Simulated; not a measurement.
# H2La, Hartree-Fock: a self-consistent calculation at fixed positions

Program: an electronic-structure code (development build), plane waves with its own PAW datasets. The cell matches entry 1538926 of the Crystallography Open Database, at 0.968 times its volume per atom.

## Input

Lengths are in Å, energies in eV and positions fractional. Keys for the starting density, mixing and convergence are left out.

```yaml
crystal:
  lattice:
    - [0.0, 2.798143, 2.798143]
    - [2.798143, 0.0, 2.798143]
    - [2.798143, 2.798143, 0.0]
  atoms:
    - { symbol: H, position: [0.25, 0.25, 0.25] }
    - { symbol: H, position: [0.75, 0.75, 0.75] }
    - { symbol: La, position: [0.0, 0.0, 0.0] }
kpoints:
  mp_grid: { grid: [3, 3, 3], shift: [0, 0, 0] }
magnetization:
  spin_polarized: false
scf:
  occupations: { method: fermi_dirac }
hamiltonian:
  pseudopotentials: { kind: paw }
  xc: hf
basis:
  ecutwfc: 420
```

## Result

The hybrid ran on the mesh above. Its free energy and density were then corrected to a 6×6×6 mesh, by adding the change that a PBE run showed between the two meshes.

- Free energy: -6211.9180 eV per cell, -2070.6393 eV per atom (its zero depends on the PAW datasets)
- Valence electrons: 13
- k-points at the start of the run: 4
- Spin: not polarised

Electrons near each atom are the smooth valence density's integral over a sphere (radii in Å: H 0.66, La 1.40). The spheres may overlap, only waves up to 11 Å⁻¹ are summed, and the values aren't ionic charges.

| Atom | Electrons |
|---|---|
| H 1 | 0.72 |
| H 2 | 0.72 |
| La 3 | 8.04 |

Long-wave Fourier components of the smooth valence density, as its integral over the cell times exp(-iG·r), in electrons:

| h k l | d, Å | Re | Im |
|---|---|---|---|
| 0 0 1 | 3.231 | 4.36 | 0.00 |
| 0 1 0 | 3.231 | 4.36 | 0.00 |
| 1 0 0 | 3.231 | 4.36 | 0.00 |
| 1 1 1 | 3.231 | 4.36 | 0.00 |
| 0 1 1 | 2.798 | 1.94 | 0.00 |
| 1 0 1 | 2.798 | 1.94 | 0.00 |
| 1 1 0 | 2.798 | 1.94 | 0.00 |
| 0 1 -1 | 1.979 | 2.42 | 0.00 |
| 1 0 -1 | 1.979 | 2.42 | 0.00 |
| 1 1 2 | 1.979 | 2.42 | 0.00 |
| 1 2 1 | 1.979 | 2.42 | 0.00 |
| 1 -1 0 | 1.979 | 2.42 | 0.00 |
| 2 1 1 | 1.979 | 2.42 | 0.00 |
| 0 1 2 | 1.687 | 0.56 | 0.00 |

A later search on this cell and these settings reached a lower state, so the state above isn't the ground state.
